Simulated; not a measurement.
# CrCu6O8, BLYP: a self-consistent calculation at fixed positions

Program: an electronic-structure code (development build), plane waves with its own PAW datasets. The cell is a crystal's, with a point defect. It was generated, and needn't be a real material.

## Input

Lengths are in Å, energies in eV and positions fractional. Keys for the starting density, mixing and convergence are left out.

```yaml
crystal:
  lattice:
    - [0.006151, 4.459982, 4.374313]
    - [4.365124, 0.019212, 4.361252]
    - [4.391578, 4.473376, -0.007242]
  atoms:
    - { symbol: Cr, position: [0.000285, 0.987912, 0.992521] }
    - { symbol: Cu, position: [0.989703, 0.99467, 0.511328] }
    - { symbol: Cu, position: [0.508247, 0.48584, 0.011489] }
    - { symbol: Cu, position: [0.501559, 0.99518, 0.99552] }
    - { symbol: Cu, position: [0.013027, 0.482062, 0.506715] }
    - { symbol: Cu, position: [0.488666, 0.999753, 0.514746] }
    - { symbol: Cu, position: [0.012241, 0.492101, 0.0014] }
    - { symbol: O, position: [0.144526, 0.134788, 0.14892] }
    - { symbol: O, position: [0.425456, 0.85752, 0.859578] }
    - { symbol: O, position: [0.162975, 0.133728, 0.560756] }
    - { symbol: O, position: [0.855506, 0.439997, 0.862492] }
    - { symbol: O, position: [0.563176, 0.145159, 0.154057] }
    - { symbol: O, position: [0.846071, 0.867546, 0.851188] }
    - { symbol: O, position: [0.149187, 0.556713, 0.14414] }
    - { symbol: O, position: [0.860866, 0.85855, 0.440485] }
kpoints:
  mp_grid: { grid: [4, 4, 4], shift: [0.5, 0.0, 0.0] }
magnetization:
  spin_polarized: false
scf:
  occupations: { method: fermi_dirac, width: 0.026 }
  lower_state_search: "off"
hamiltonian:
  pseudopotentials: { kind: paw }
  xc: blyp
basis:
  ecutwfc: 420
```

## Result

- Free energy: -47733.4376 eV per cell, -3182.2292 eV per atom (its zero depends on the PAW datasets)
- Energy extrapolated to zero smearing: -47733.4128 eV per cell
- Valence electrons: 176
- k-points at the start of the run: 32
- Spin: not polarised

Electrons near each atom are the smooth valence density's integral over a sphere (radii in Å: Cr 1.40, Cu 1.40, O 0.95). The spheres may overlap, only waves up to 11 Å⁻¹ are summed, and the values aren't ionic charges.

| Atom | Electrons |
|---|---|
| Cr 1 | 13.32 |
| Cu 2 | 20.29 |
| Cu 3 | 20.07 |
| Cu 4 | 20.05 |
| Cu 5 | 19.74 |
| Cu 6 | 20.21 |
| Cu 7 | 19.94 |
| O 8 | 5.75 |
| O 9 | 5.80 |
| O 10 | 5.86 |
| O 11 | 5.78 |
| O 12 | 5.78 |
| O 13 | 5.83 |
| O 14 | 5.78 |
| O 15 | 5.77 |

Long-wave Fourier components of the smooth valence density, as its integral over the cell times exp(-iG·r), in electrons:

| h k l | d, Å | Re | Im |
|---|---|---|---|
| 0 0 1 | 5.100 | 21.8 | 2.74 |
| 1 1 1 | 5.088 | 21.4 | -1.22 |
| 1 0 0 | 5.079 | 21.3 | -2.51 |
| 0 1 0 | 5.059 | 22.9 | -2.30 |
| 1 0 1 | 4.457 | -32.0 | 2.83 |
| 0 1 1 | 4.375 | -33.2 | 4.74 |
| 1 1 0 | 4.371 | -31.8 | 1.49 |
| 1 1 2 | 3.134 | -17.4 | 0.69 |
| 2 1 1 | 3.123 | -17.7 | -0.94 |
| 0 1 -1 | 3.119 | -17.4 | -3.77 |
| 1 -1 0 | 3.111 | -17.4 | 1.18 |
| 1 0 -1 | 3.100 | -17.3 | 0.03 |
| 1 2 1 | 3.085 | -17.5 | -2.99 |
| 1 0 2 | 2.684 | -2.21 | -0.23 |

This state isn't known to be the ground state.
